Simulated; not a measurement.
# LaSe, HSE06 with spin-orbit coupling: a self-consistent calculation at fixed positions

Program: an electronic-structure code (development build), plane waves with its own PAW datasets. The cell is a known structure type with other elements put in, then strained and with its atoms displaced. It was generated, and needn't be a real material.

## Input

Lengths are in Å, energies in eV and positions fractional. Keys for the starting density, mixing and convergence are left out.

```yaml
crystal:
  lattice:
    - [0.022811, 3.275237, 3.061854]
    - [3.257965, -0.062548, 3.147213]
    - [3.212285, 3.314916, -0.016868]
  atoms:
    - { symbol: La, position: [0.038625, 0.990021, 0.957648] }
    - { symbol: Se, position: [0.500228, 0.530497, 0.501625] }
kpoints:
  mp_grid: { grid: [3, 3, 3], shift: [0, 0, 0] }
magnetization:
  noncollinear: true
  spin_orbit: true
scf:
  occupations: { method: fermi_dirac }
hamiltonian:
  pseudopotentials: { kind: paw_fr }
  xc: hse06
basis:
  ecutwfc: 420
```

## Result

The hybrid ran on the mesh above. Its free energy and density were then corrected to a 5×5×5 mesh, by adding the change that a PBE run showed between the two meshes.

- Free energy: -11726.5761 eV per cell, -5863.2881 eV per atom (its zero depends on the PAW datasets)
- Valence electrons: 27
- k-points at the start of the run: 14
- Spin: spinor wavefunctions, with every site's spin moment under 0.01 μB

Electrons near each atom are the smooth valence density's integral over a sphere (radii in Å: La 1.40, Se 1.40). The spheres may overlap, only waves up to 11 Å⁻¹ are summed, and the values aren't ionic charges.

| Atom | Electrons |
|---|---|
| La 1 | 8.07 |
| Se 2 | 15.05 |

Long-wave Fourier components of the smooth valence density, as its integral over the cell times exp(-iG·r), in electrons:

| h k l | d, Å | Re | Im |
|---|---|---|---|
| 0 1 0 | 3.790 | -6.77 | 2.74 |
| 0 0 1 | 3.718 | -7.18 | 1.56 |
| 1 1 1 | 3.694 | -6.75 | 2.96 |
| 1 0 0 | 3.656 | -7.15 | -1.26 |
| 1 0 1 | 3.325 | 16.3 | -0.03 |
| 0 1 1 | 3.223 | 15.3 | -0.86 |
| 1 1 0 | 3.111 | 15.0 | -2.88 |
| 1 -1 0 | 2.322 | 11.0 | 1.01 |
| 0 1 -1 | 2.309 | 10.9 | -2.06 |
| 1 1 2 | 2.307 | 10.8 | -1.11 |
| 1 2 1 | 2.263 | 10.1 | -3.05 |
| 2 1 1 | 2.237 | 10.5 | -2.08 |
| 1 0 -1 | 2.215 | 10.3 | -0.89 |
| 1 -1 1 | 2.013 | -6.15 | -1.47 |

This state isn't known to be the ground state.
